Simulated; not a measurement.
# B2LiOs3, r2SCAN: a self-consistent calculation at fixed positions

Program: an electronic-structure code (development build), plane waves with its own PAW datasets. The cell is a known structure type with other elements put in, then strained and with its atoms displaced. It was generated, and needn't be a real material.

## Input

Lengths are in Å, energies in eV and positions fractional. Keys for the starting density, mixing and convergence are left out.

```yaml
crystal:
  lattice:
    - [5.076543, -0.103883, 0.10426]
    - [-2.628237, 4.440985, -0.017663]
    - [0.054094, 0.020649, 2.626285]
  atoms:
    - { symbol: B, position: [0.387815, 0.69166, 0.986443] }
    - { symbol: B, position: [0.677662, 0.338793, 0.975714] }
    - { symbol: Li, position: [0.002633, 0.939158, 0.045788] }
    - { symbol: Os, position: [0.474447, 0.974768, 0.47301] }
    - { symbol: Os, position: [0.475254, 0.458027, 0.428953] }
    - { symbol: Os, position: [0.010078, 0.533443, 0.467299] }
kpoints:
  mp_grid: { grid: [4, 4, 7], shift: [0.0, 0.5, 0.0] }
magnetization:
  spin_polarized: false
scf:
  occupations: { method: gaussian, width: 0.1343 }
  lower_state_search: "off"
hamiltonian:
  pseudopotentials: { kind: paw }
  xc: r2scan
basis:
  ecutwfc: 500
```

## Result

- Free energy: -34703.8263 eV per cell, -5783.9711 eV per atom (its zero depends on the PAW datasets)
- Energy extrapolated to zero smearing: -34703.8147 eV per cell
- Valence electrons: 57
- k-points at the start of the run: 56
- Spin: not polarised

Electrons near each atom are the smooth valence density's integral over a sphere (radii in Å: B 1.15, Li 1.40, Os 1.40). The spheres may overlap, only waves up to 11 Å⁻¹ are summed, and the values aren't ionic charges.

| Atom | Electrons |
|---|---|
| B 1 | 4.92 |
| B 2 | 4.67 |
| Li 3 | 3.41 |
| Os 4 | 16.53 |
| Os 5 | 16.26 |
| Os 6 | 16.30 |

Long-wave Fourier components of the smooth valence density, as its integral over the cell times exp(-iG·r), in electrons:

| h k l | d, Å | Re | Im |
|---|---|---|---|
| 1 -1 0 | 4.471 | -11.9 | -3.85 |
| 0 1 0 | 4.386 | -11.3 | 2.34 |
| 1 0 0 | 4.313 | -11.9 | -4.06 |
| 0 0 1 | 2.624 | -18.5 | -6.62 |
| 1 -2 0 | 2.580 | -4.14 | 5.49 |
| 2 -1 0 | 2.535 | -4.05 | -1.11 |
| 1 1 0 | 2.489 | -3.79 | 2.50 |
| 1 -1 1 | 2.291 | 6.86 | 0.18 |
| 1 0 1 | 2.287 | 5.40 | 4.52 |
| 0 1 1 | 2.269 | 6.05 | 2.19 |
| 1 -1 -1 | 2.236 | 7.92 | 1.93 |
| 0 1 -1 | 2.235 | 5.98 | -2.47 |
| 2 -2 0 | 2.235 | 18.3 | -0.49 |
| 1 0 -1 | 2.200 | 6.64 | 0.54 |

This state isn't known to be the ground state.
